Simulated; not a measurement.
# Ag3SI, r2SCAN: a self-consistent calculation at fixed positions

Program: an electronic-structure code (development build), plane waves with its own PAW datasets. The cell matches entry 1510010 of the Crystallography Open Database, at 1.035 times its volume per atom.

## Input

Lengths are in Å, energies in eV and positions fractional. Keys for the starting density, mixing and convergence are left out.

```yaml
crystal:
  lattice:
    - [4.946372, 0.0, 0.0]
    - [0.0, 4.946372, 0.0]
    - [0.0, 0.0, 4.946372]
  atoms:
    - { symbol: Ag, position: [0.5, 0.5, 0.0] }
    - { symbol: Ag, position: [0.0, 0.5, 0.5] }
    - { symbol: Ag, position: [0.5, 0.0, 0.5] }
    - { symbol: S, position: [0.5, 0.5, 0.5] }
    - { symbol: I, position: [0.0, 0.0, 0.0] }
kpoints:
  mp_grid: { grid: [4, 4, 4], shift: [0.5, 0.5, 0.5] }
magnetization:
  spin_polarized: false
scf:
  occupations: { method: fermi_dirac }
  lower_state_search: "off"
hamiltonian:
  pseudopotentials: { kind: paw }
  xc: r2scan
basis:
  ecutwfc: 500
```

## Result

- Free energy: -31246.3152 eV per cell, -6249.2630 eV per atom (its zero depends on the PAW datasets)
- Energy extrapolated to zero smearing: -31246.3152 eV per cell
- Valence electrons: 80
- k-points at the start of the run: 4
- Spin: not polarised

Electrons near each atom are the smooth valence density's integral over a sphere (radii in Å: Ag 1.40, S 1.32, I 1.40). The spheres may overlap, only waves up to 11 Å⁻¹ are summed, and the values aren't ionic charges.

| Atom | Electrons |
|---|---|
| Ag 1 | 17.98 |
| Ag 2 | 17.98 |
| Ag 3 | 17.98 |
| S 4 | 5.55 |
| I 5 | 15.07 |

Long-wave Fourier components of the smooth valence density, as its integral over the cell times exp(-iG·r), in electrons:

| h k l | d, Å | Re | Im |
|---|---|---|---|
| 0 0 1 | 4.946 | -6.76 | 0.00 |
| 0 1 0 | 4.946 | -6.76 | 0.00 |
| 1 0 0 | 4.946 | -6.76 | 0.00 |
| 0 1 1 | 3.498 | 0.77 | 0.00 |
| 0 1 -1 | 3.498 | 0.77 | 0.00 |
| 1 0 1 | 3.498 | 0.77 | 0.00 |
| 1 0 -1 | 3.498 | 0.77 | 0.00 |
| 1 1 0 | 3.498 | 0.77 | 0.00 |
| 1 -1 0 | 3.498 | 0.77 | 0.00 |
| 1 1 1 | 2.856 | 43.9 | 0.00 |
| 1 1 -1 | 2.856 | 43.9 | 0.00 |
| 1 -1 1 | 2.856 | 43.9 | 0.00 |
| 1 -1 -1 | 2.856 | 43.9 | 0.00 |
| 0 0 2 | 2.473 | 42.4 | 0.00 |

This state isn't known to be the ground state.
